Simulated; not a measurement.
# Gd2NaTl, a composed functional: a self-consistent calculation at fixed positions

Program: an electronic-structure code (development build), plane waves with its own PAW datasets. The cell is a known structure type with other elements put in, at an estimated volume. It was generated, and needn't be a real material.

## Input

Lengths are in Å, energies in eV and positions fractional. Keys for the starting density, mixing and convergence are left out.

```yaml
crystal:
  lattice:
    - [0.0, 3.766745, 0.0]
    - [3.707478, -1.883372, 0.0]
    - [-0.750386, 1.883372, -7.000403]
  atoms:
    - { symbol: Gd, position: [0.278, 0.761, 0.205] }
    - { symbol: Gd, position: [0.722, 0.239, 0.795] }
    - { symbol: Na, position: [0.5, 0.5, 0.5] }
    - { symbol: Tl, position: [0.0, 0.0, 0.0] }
kpoints:
  mp_grid: { grid: [6, 5, 3], shift: [0.5, 0.0, 0.0] }
magnetization:
  spin_polarized: false
scf:
  occupations: { method: gaussian, width: 0.2849 }
  lower_state_search: "off"
hamiltonian:
  pseudopotentials: { kind: paw }
  xc:
    exchange: { pbe: { weight: 1.0, kappa: 0.591, mu: 0.1138 } }
    correlation: lyp
basis:
  ecutwfc: 420
```

## Result

- Free energy: -31086.1494 eV per cell, -7771.5373 eV per atom (its zero depends on the PAW datasets)
- Energy extrapolated to zero smearing: -31085.1588 eV per cell
- Valence electrons: 58
- k-points at the start of the run: 45
- Spin: not polarised

Electrons near each atom are the smooth valence density's integral over a sphere (radii in Å: Gd 1.40, Na 1.40, Tl 1.40). The spheres may overlap, only waves up to 11 Å⁻¹ are summed, and the values aren't ionic charges.

| Atom | Electrons |
|---|---|
| Gd 1 | 16.16 |
| Gd 2 | 16.16 |
| Na 3 | 8.49 |
| Tl 4 | 12.00 |

Long-wave Fourier components of the smooth valence density, as its integral over the cell times exp(-iG·r), in electrons:

| h k l | d, Å | Re | Im |
|---|---|---|---|
| 0 0 1 | 7.000 | 12.1 | 0.00 |
| 0 1 0 | 3.686 | 2.98 | 0.00 |
| 0 0 2 | 3.500 | -4.85 | 0.00 |
| 0 1 -1 | 3.415 | -7.05 | 0.00 |
| 1 0 0 | 3.299 | -3.25 | 0.00 |
| 1 -1 1 | 3.299 | -3.25 | 0.00 |
| 1 0 1 | 3.227 | -8.00 | 0.00 |
| 1 -1 0 | 3.227 | -8.00 | 0.00 |
| 0 1 1 | 3.127 | 35.2 | 0.00 |
| 1 0 -1 | 2.789 | 30.3 | 0.00 |
| 1 -1 2 | 2.789 | 30.3 | 0.00 |
| 0 1 -2 | 2.685 | -11.7 | 0.00 |
| 1 0 2 | 2.663 | -7.61 | 0.00 |
| 1 -1 -1 | 2.663 | -7.61 | 0.00 |

This state isn't known to be the ground state.
